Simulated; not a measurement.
# W2Al2B2, a composed functional: a self-consistent calculation at fixed positions

Program: an electronic-structure code (development build), plane waves with its own PAW datasets. The cell is strained, with displaced atoms. It was generated, and needn't be a real material.

## Input

Lengths are in Å, energies in eV and positions fractional. Keys for the starting density, mixing and convergence are left out.

```yaml
crystal:
  lattice:
    - [3.218477, -0.033732, 0.036746]
    - [1.682495, -6.984869, 0.088088]
    - [-0.035603, 0.031103, -3.078787]
  atoms:
    - { symbol: W, position: [0.898174, 0.188348, 0.754705] }
    - { symbol: W, position: [0.087207, 0.819544, 0.245669] }
    - { symbol: Al, position: [0.275716, 0.398408, 0.218771] }
    - { symbol: Al, position: [0.708227, 0.592901, 0.733748] }
    - { symbol: B, position: [0.444675, 0.078563, 0.253176] }
    - { symbol: B, position: [0.530335, 0.926006, 0.731328] }
kpoints:
  mp_grid: { grid: [4, 2, 4], shift: [0, 0, 0] }
magnetization:
  spin_polarized: false
scf:
  occupations: { method: cold, width: 0.033 }
hamiltonian:
  pseudopotentials: { kind: paw }
  xc: { exchange: pbe, correlation: pbe, exx: { coeff: 0.258 } }
basis:
  ecutwfc: 420
```

## Result

The hybrid ran on the mesh above. Its free energy and density were then corrected to a 6×3×6 mesh, by adding the change that a PBE run showed between the two meshes.

- Free energy: -22156.4220 eV per cell, -3692.7370 eV per atom (its zero depends on the PAW datasets)
- Valence electrons: 40
- k-points at the start of the run: 20
- Spin: not polarised

Electrons near each atom are the smooth valence density's integral over a sphere (radii in Å: W 1.40, Al 1.40, B 1.15). The spheres may overlap, only waves up to 11 Å⁻¹ are summed, and the values aren't ionic charges.

| Atom | Electrons |
|---|---|
| W 1 | 12.79 |
| W 2 | 12.72 |
| Al 3 | 2.75 |
| Al 4 | 2.63 |
| B 5 | 3.29 |
| B 6 | 3.27 |

Long-wave Fourier components of the smooth valence density, as its integral over the cell times exp(-iG·r), in electrons:

| h k l | d, Å | Re | Im |
|---|---|---|---|
| 0 1 0 | 6.966 | 10.7 | -0.42 |
| 0 2 0 | 3.483 | -9.15 | 0.58 |
| 1 1 0 | 3.149 | 9.73 | 0.04 |
| 1 0 0 | 3.121 | 9.68 | 0.34 |
| 0 0 1 | 3.078 | 0.31 | 0.01 |
| 0 1 -1 | 2.836 | -11.0 | 0.15 |
| 0 1 1 | 2.795 | 10.7 | -0.48 |
| 1 2 0 | 2.671 | -3.25 | -0.03 |
| 1 -1 0 | 2.619 | -3.48 | -0.29 |
| 0 2 -1 | 2.329 | -6.40 | 0.29 |
| 0 3 0 | 2.322 | -9.20 | 0.71 |
| 0 2 1 | 2.284 | 5.62 | -0.37 |
| 1 1 -1 | 2.231 | -5.09 | -0.14 |
| 1 0 -1 | 2.211 | 5.93 | 0.26 |

This state isn't known to be the ground state.
